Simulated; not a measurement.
# Ce2In6Ca4Bi2, r2SCAN: a self-consistent calculation at fixed positions

Program: an electronic-structure code (development build), plane waves with its own PAW datasets. The cell is a stack of two films. It was generated, and needn't be a real material.

## Input

Lengths are in Å, energies in eV and positions fractional. Keys for the starting density, mixing and convergence are left out.

```yaml
crystal:
  lattice:
    - [4.658759, 0.070767, 0.013604]
    - [-0.070767, -4.741179, 0.016313]
    - [0.052791, -0.063306, 18.444202]
  atoms:
    - { symbol: Ce, position: [0.870409, 0.29008, 0.064529] }
    - { symbol: Ce, position: [0.872495, 0.303968, 0.317703] }
    - { symbol: In, position: [0.857739, 0.793102, 0.194886] }
    - { symbol: In, position: [0.864445, 0.78414, 0.446816] }
    - { symbol: In, position: [0.370139, 0.799013, 0.065968] }
    - { symbol: In, position: [0.366959, 0.806807, 0.314854] }
    - { symbol: In, position: [0.382814, 0.295542, 0.192838] }
    - { symbol: In, position: [0.364486, 0.295969, 0.444115] }
    - { symbol: Ca, position: [0.247604, 0.914252, 0.740209] }
    - { symbol: Ca, position: [0.731013, 0.416646, 0.744436] }
    - { symbol: Ca, position: [0.738452, 0.923864, 0.892534] }
    - { symbol: Ca, position: [0.731793, 0.923729, 0.589231] }
    - { symbol: Bi, position: [0.236198, 0.426767, 0.611499] }
    - { symbol: Bi, position: [0.245811, 0.404419, 0.872625] }
kpoints:
  mp_grid: { grid: [4, 4, 1], shift: [0.5, 0.0, 0.5] }
magnetization:
  spin_polarized: false
scf:
  occupations: { method: fermi_dirac }
  lower_state_search: standard
hamiltonian:
  pseudopotentials: { kind: paw }
  xc: r2scan
basis:
  ecutwfc: 500
```

## Result

- Free energy: -78966.0286 eV per cell, -5640.4306 eV per atom (its zero depends on the PAW datasets)
- Energy extrapolated to zero smearing: -78965.7567 eV per cell
- Valence electrons: 172
- k-points at the start of the run: 8
- Spin: not polarised

Electrons near each atom are the smooth valence density's integral over a sphere (radii in Å: Ce 1.40, In 1.40, Ca 1.40, Bi 1.40). The spheres may overlap, only waves up to 11 Å⁻¹ are summed, and the values aren't ionic charges.

| Atom | Electrons |
|---|---|
| Ce 1 | 9.27 |
| Ce 2 | 9.34 |
| In 3 | 11.47 |
| In 4 | 11.47 |
| In 5 | 11.46 |
| In 6 | 11.47 |
| In 7 | 11.48 |
| In 8 | 11.38 |
| Ca 9 | 8.46 |
| Ca 10 | 8.47 |
| Ca 11 | 8.38 |
| Ca 12 | 8.45 |
| Bi 13 | 13.01 |
| Bi 14 | 13.00 |

Long-wave Fourier components of the smooth valence density, as its integral over the cell times exp(-iG·r), in electrons:

| h k l | d, Å | Re | Im |
|---|---|---|---|
| 0 0 1 | 18.444 | -5.31 | -13.8 |
| 0 0 2 | 9.222 | -9.91 | -1.13 |
| 0 0 3 | 6.148 | -8.19 | -2.26 |
| 0 1 0 | 4.739 | -5.13 | 0.08 |
| 1 0 0 | 4.657 | -5.04 | -10.4 |
| 0 0 4 | 4.611 | -14.3 | -0.13 |
| 0 1 1 | 4.598 | 8.62 | -6.51 |
| 0 1 -1 | 4.583 | -4.75 | 6.49 |
| 1 0 1 | 4.522 | 3.18 | 2.05 |
| 1 0 -1 | 4.509 | -6.84 | -2.83 |
| 0 1 2 | 4.227 | 3.92 | 1.63 |
| 0 1 -2 | 4.203 | 0.84 | 1.23 |
| 1 0 2 | 4.167 | 1.29 | 3.18 |
| 1 0 -2 | 4.147 | 1.30 | 1.87 |

This state isn't known to be the ground state.
